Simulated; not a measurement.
# Ti2S2, PBE: a self-consistent calculation at fixed positions

Program: an electronic-structure code (development build), plane waves with its own PAW datasets. The cell is a known structure type with other elements put in, at an estimated volume. It was generated, and needn't be a real material.

## Input

Lengths are in Å, energies in eV and positions fractional. Keys for the starting density, mixing and convergence are left out.

```yaml
crystal:
  lattice:
    - [5.42744634, 2.71372317, 2.71372317]
    - [2.71372317, 5.42744634, 2.71372317]
    - [2.71372317, 2.71372317, 5.42744634]
  atoms:
    - { symbol: Ti, position: [0.0, 0.0, 0.0], spin: 1.0 }
    - { symbol: Ti, position: [0.5, 0.5, 0.5], spin: 1.0 }
    - { symbol: S, position: [0.25, 0.25, 0.25] }
    - { symbol: S, position: [0.75, 0.75, 0.75] }
kpoints:
  mp_grid: { grid: [6, 6, 6], shift: [0.0, 0.0, 0.0] }
magnetization:
  spin_polarized: true
scf:
  occupations: { method: gaussian, width: 0.0238 }
hamiltonian:
  pseudopotentials: { kind: paw }
  xc: pbe
basis:
  ecutwfc: 420
```

## Result

- Free energy: -6807.1761 eV per cell, -1701.7940 eV per atom (its zero depends on the PAW datasets)
- Energy extrapolated to zero smearing: -6807.1746 eV per cell
- Valence electrons: 36
- k-points at the start of the run: 112 (the crystal's symmetry wasn't imposed)
- Spin: collinear
- Total spin moment of the cell: about 0.0 μB

Electrons near each atom are the smooth valence density's integral over a sphere (radii in Å: Ti 1.40, S 1.32). The spheres may overlap, only waves up to 11 Å⁻¹ are summed, and the values aren't ionic charges. The spin moments are the program's own, from other spheres that don't overlap.

| Atom | Electrons | Spin moment, μB |
|---|---|---|
| Ti 1 | 10.57 | 1.27 |
| Ti 2 | 10.57 | -1.27 |
| S 3 | 5.36 | 0.00 |
| S 4 | 5.36 | 0.00 |

Long-wave Fourier components of the smooth valence density, as the integral over the cell of the density times exp(-iG·r), in electrons:

| h k l | d, Å | Re | Im |
|---|---|---|---|
| 1 0 1 | 3.134 | 9.36 | 0.00 |
| 0 1 1 | 3.134 | 9.36 | 0.00 |
| 1 1 0 | 3.134 | 9.36 | 0.00 |
| 2 2 2 | 3.134 | 9.37 | 0.00 |
| 1 1 2 | 2.714 | 17.7 | 0.00 |
| 2 1 1 | 2.714 | 17.7 | 0.00 |
| 1 2 1 | 2.714 | 17.7 | 0.00 |
| 0 1 -1 | 1.919 | 10.5 | 0.00 |
| 1 0 -1 | 1.919 | 10.5 | 0.00 |
| 3 2 3 | 1.919 | 10.6 | 0.00 |
| 2 3 3 | 1.919 | 10.6 | 0.00 |
| 1 -1 0 | 1.919 | 10.5 | 0.00 |
| 3 3 2 | 1.919 | 10.6 | 0.00 |
| 0 0 2 | 1.636 | 6.97 | 0.00 |

This state isn't known to be the ground state.
